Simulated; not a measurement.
# Bi4Zr4IYbZn2O4, a composed functional: a self-consistent calculation at fixed positions

Program: an electronic-structure code (development build), plane waves with its own PAW datasets. The cell is a stack of two films. It was generated, and needn't be a real material.

## Input

Lengths are in Å, energies in eV and positions fractional. Keys for the starting density, mixing and convergence are left out.

```yaml
crystal:
  lattice:
    - [3.643027, -0.028595, 0.007544]
    - [-0.028595, 3.628959, 0.030448]
    - [0.051201, 0.206646, 25.15586]
  atoms:
    - { symbol: Bi, position: [0.53651, 0.704154, 0.040165] }
    - { symbol: Bi, position: [0.564273, 0.710851, 0.191965] }
    - { symbol: Bi, position: [0.537207, 0.71444, 0.347132] }
    - { symbol: Bi, position: [0.546779, 0.697215, 0.503745] }
    - { symbol: Zr, position: [0.048482, 0.177894, 0.118645] }
    - { symbol: Zr, position: [0.039827, 0.173585, 0.275332] }
    - { symbol: Zr, position: [0.055213, 0.14994, 0.429067] }
    - { symbol: Zr, position: [0.053441, 0.203735, 0.581309] }
    - { symbol: I, position: [0.27611, 0.809798, 0.938727] }
    - { symbol: Yb, position: [0.267055, 0.793324, 0.76547] }
    - { symbol: Zn, position: [0.773065, 0.282427, 0.679789] }
    - { symbol: Zn, position: [0.784245, 0.26113, 0.853557] }
    - { symbol: O, position: [0.804118, 0.814599, 0.721051] }
    - { symbol: O, position: [0.256937, 0.300314, 0.724697] }
    - { symbol: O, position: [0.773677, 0.824315, 0.810791] }
    - { symbol: O, position: [0.265256, 0.310439, 0.81078] }
kpoints:
  mp_grid: { grid: [5, 5, 1], shift: [0.0, 0.5, 0.5] }
magnetization:
  spin_polarized: false
scf:
  occupations: { method: fermi_dirac }
  lower_state_search: standard
hamiltonian:
  pseudopotentials: { kind: paw }
  xc: { exchange: r2scan, correlation: pbe }
basis:
  ecutwfc: 500
```

## Result

- Free energy: -96669.2989 eV per cell, -6041.8312 eV per atom (its zero depends on the PAW datasets)
- Energy extrapolated to zero smearing: -96669.0639 eV per cell
- Valence electrons: 197
- k-points at the start of the run: 13
- Spin: not polarised

Electrons near each atom are the smooth valence density's integral over a sphere (radii in Å: Bi 1.40, Zr 1.40, I 1.40, Yb 1.40, Zn 1.40, O 0.95). The spheres may overlap, only waves up to 11 Å⁻¹ are summed, and the values aren't ionic charges.

| Atom | Electrons |
|---|---|
| Bi 1 | 12.86 |
| Bi 2 | 12.98 |
| Bi 3 | 13.00 |
| Bi 4 | 13.01 |
| Zr 5 | 9.88 |
| Zr 6 | 9.86 |
| Zr 7 | 9.86 |
| Zr 8 | 9.78 |
| I 9 | 15.16 |
| Yb 10 | 22.76 |
| Zn 11 | 11.44 |
| Zn 12 | 11.28 |
| O 13 | 5.74 |
| O 14 | 5.74 |
| O 15 | 5.73 |
| O 16 | 5.71 |

Long-wave Fourier components of the smooth valence density, as its integral over the cell times exp(-iG·r), in electrons:

| h k l | d, Å | Re | Im |
|---|---|---|---|
| 0 0 1 | 25.153 | 4.61 | 24.8 |
| 0 0 2 | 12.576 | -27.0 | 10.1 |
| 0 0 3 | 8.384 | -11.8 | -25.1 |
| 0 0 4 | 6.288 | 21.0 | -6.51 |
| 0 0 5 | 5.031 | -1.44 | 19.6 |
| 0 0 6 | 4.192 | -2.74 | -0.77 |
| 1 0 0 | 3.643 | -8.16 | -9.46 |
| 0 1 0 | 3.628 | 9.92 | 21.0 |
| 1 0 1 | 3.607 | 2.71 | -0.24 |
| 1 0 -1 | 3.603 | -16.7 | -17.2 |
| 0 1 1 | 3.600 | 4.90 | 18.3 |
| 0 0 7 | 3.593 | -9.22 | -6.24 |
| 0 1 -1 | 3.583 | -0.87 | 11.7 |
| 1 0 2 | 3.503 | 1.98 | -2.71 |

This state isn't known to be the ground state.
